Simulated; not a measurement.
# GdGa2, LDA: a self-consistent calculation at fixed positions

Program: an electronic-structure code (development build), plane waves with its own PAW datasets. The cell matches entry 1522685 of the Crystallography Open Database, at 0.991 times its volume per atom.

## Input

Lengths are in Å, energies in eV and positions fractional. Keys for the starting density, mixing and convergence are left out.

```yaml
crystal:
  lattice:
    - [4.21011806, 0.0, 0.0]
    - [-2.10505903, 3.64607389, 0.0]
    - [0.0, 0.0, 4.12438039]
  atoms:
    - { symbol: Gd, position: [0.0, 0.0, 0.0] }
    - { symbol: Ga, position: [0.3333, 0.6667, 0.5] }
    - { symbol: Ga, position: [0.6666, 0.3333, 0.5] }
kpoints:
  mp_grid: { grid: [5, 5, 5], shift: [0.0, 0.0, 0.0] }
magnetization:
  spin_polarized: false
scf:
  occupations: { method: fermi_dirac }
  lower_state_search: "off"
hamiltonian:
  pseudopotentials: { kind: paw }
  xc: lda
basis:
  ecutwfc: 420
```

## Result

- Free energy: -16536.1602 eV per cell, -5512.0534 eV per atom (its zero depends on the PAW datasets)
- Energy extrapolated to zero smearing: -16535.7215 eV per cell
- Valence electrons: 44
- k-points at the start of the run: 27
- Spin: not polarised

Electrons near each atom are the smooth valence density's integral over a sphere (radii in Å: Gd 1.40, Ga 1.40). The spheres may overlap, only waves up to 11 Å⁻¹ are summed, and the values aren't ionic charges.

| Atom | Electrons |
|---|---|
| Gd 1 | 15.86 |
| Ga 2 | 12.36 |
| Ga 3 | 12.36 |

Long-wave Fourier components of the smooth valence density, as its integral over the cell times exp(-iG·r), in electrons:

| h k l | d, Å | Re | Im |
|---|---|---|---|
| 0 0 1 | 4.124 | -7.94 | 0.00 |
| 0 1 0 | 3.646 | 2.10 | 0.00 |
| 1 0 0 | 3.646 | 2.10 | 0.00 |
| 1 -1 0 | 3.646 | 2.10 | 0.00 |
| 0 1 1 | 2.732 | 18.3 | 0.00 |
| 0 1 -1 | 2.732 | 18.3 | 0.00 |
| 1 0 1 | 2.732 | 18.3 | 0.00 |
| 1 0 -1 | 2.732 | 18.3 | 0.00 |
| 1 -1 1 | 2.732 | 18.3 | 0.00 |
| 1 -1 -1 | 2.732 | 18.3 | 0.00 |
| 1 1 0 | 2.105 | 21.5 | 0.00 |
| 1 -2 0 | 2.105 | 21.5 | 0.00 |
| 2 -1 0 | 2.105 | 21.5 | 0.01 |
| 0 0 2 | 2.062 | 21.1 | 0.00 |

This state isn't known to be the ground state.
